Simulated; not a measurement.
# Si4Ru4Er2, PBE: a self-consistent calculation at fixed positions

Program: an electronic-structure code (development build), plane waves with its own PAW datasets. The cell is strained, with displaced atoms. It was generated, and needn't be a real material.

## Input

Lengths are in Å, energies in eV and positions fractional. Keys for the starting density, mixing and convergence are left out.

```yaml
crystal:
  lattice:
    - [-2.017356, 6.016496, 5.011121]
    - [4.086802, 0.035347, -0.022135]
    - [2.08805, 1.994026, -4.967996]
  atoms:
    - { symbol: Si, position: [0.187189, 0.352263, 0.389478] }
    - { symbol: Si, position: [0.694484, 0.371388, 0.980775] }
    - { symbol: Si, position: [0.280016, 0.643923, 0.085462] }
    - { symbol: Si, position: [0.816512, 0.593636, 0.524446] }
    - { symbol: Ru, position: [0.365421, 0.219868, 0.864117] }
    - { symbol: Ru, position: [0.852663, 0.287373, 0.360171] }
    - { symbol: Ru, position: [0.143959, 0.753936, 0.645968] }
    - { symbol: Ru, position: [0.646258, 0.725376, 0.12484] }
    - { symbol: Er, position: [0.988993, 0.064638, 0.978255] }
    - { symbol: Er, position: [0.508897, 0.974027, 0.513517] }
kpoints:
  mp_grid: { grid: [3, 5, 4], shift: [0.0, 0.0, 0.5] }
magnetization:
  spin_polarized: false
scf:
  occupations: { method: fermi_dirac }
  lower_state_search: "off"
hamiltonian:
  pseudopotentials: { kind: paw }
  xc: pbe
basis:
  ecutwfc: 420
```

## Result

- Free energy: -50231.6244 eV per cell, -5023.1624 eV per atom (its zero depends on the PAW datasets)
- Energy extrapolated to zero smearing: -50231.0106 eV per cell
- Valence electrons: 124
- k-points at the start of the run: 30
- Spin: not polarised

Electrons near each atom are the smooth valence density's integral over a sphere (radii in Å: Si 1.40, Ru 1.40, Er 1.40). The spheres may overlap, only waves up to 11 Å⁻¹ are summed, and the values aren't ionic charges.

| Atom | Electrons |
|---|---|
| Si 1 | 4.02 |
| Si 2 | 4.84 |
| Si 3 | 4.18 |
| Si 4 | 4.92 |
| Ru 5 | 15.33 |
| Ru 6 | 16.06 |
| Ru 7 | 15.43 |
| Ru 8 | 15.84 |
| Er 9 | 20.08 |
| Er 10 | 19.99 |

Long-wave Fourier components of the smooth valence density, as its integral over the cell times exp(-iG·r), in electrons:

| h k l | d, Å | Re | Im |
|---|---|---|---|
| 1 0 0 | 7.457 | 0.11 | 3.24 |
| 0 0 1 | 5.077 | 1.76 | 2.72 |
| 1 0 -1 | 4.967 | -15.5 | 0.44 |
| 1 -1 -1 | 3.794 | 30.9 | 3.69 |
| 0 1 0 | 3.764 | 24.5 | -3.84 |
| 2 0 0 | 3.728 | 16.8 | 0.20 |
| 1 0 1 | 3.700 | 36.3 | 0.56 |
| 0 1 1 | 3.608 | -0.13 | 1.18 |
| 2 0 -1 | 3.575 | -0.39 | -3.75 |
| 1 -1 0 | 3.547 | -4.36 | 4.21 |
| 1 1 0 | 3.201 | -1.95 | -11.0 |
| 2 -1 -1 | 3.192 | 0.41 | 18.6 |
| 1 1 1 | 2.885 | -4.79 | -2.57 |
| 2 -1 0 | 2.835 | -5.46 | 5.27 |

This state isn't known to be the ground state.
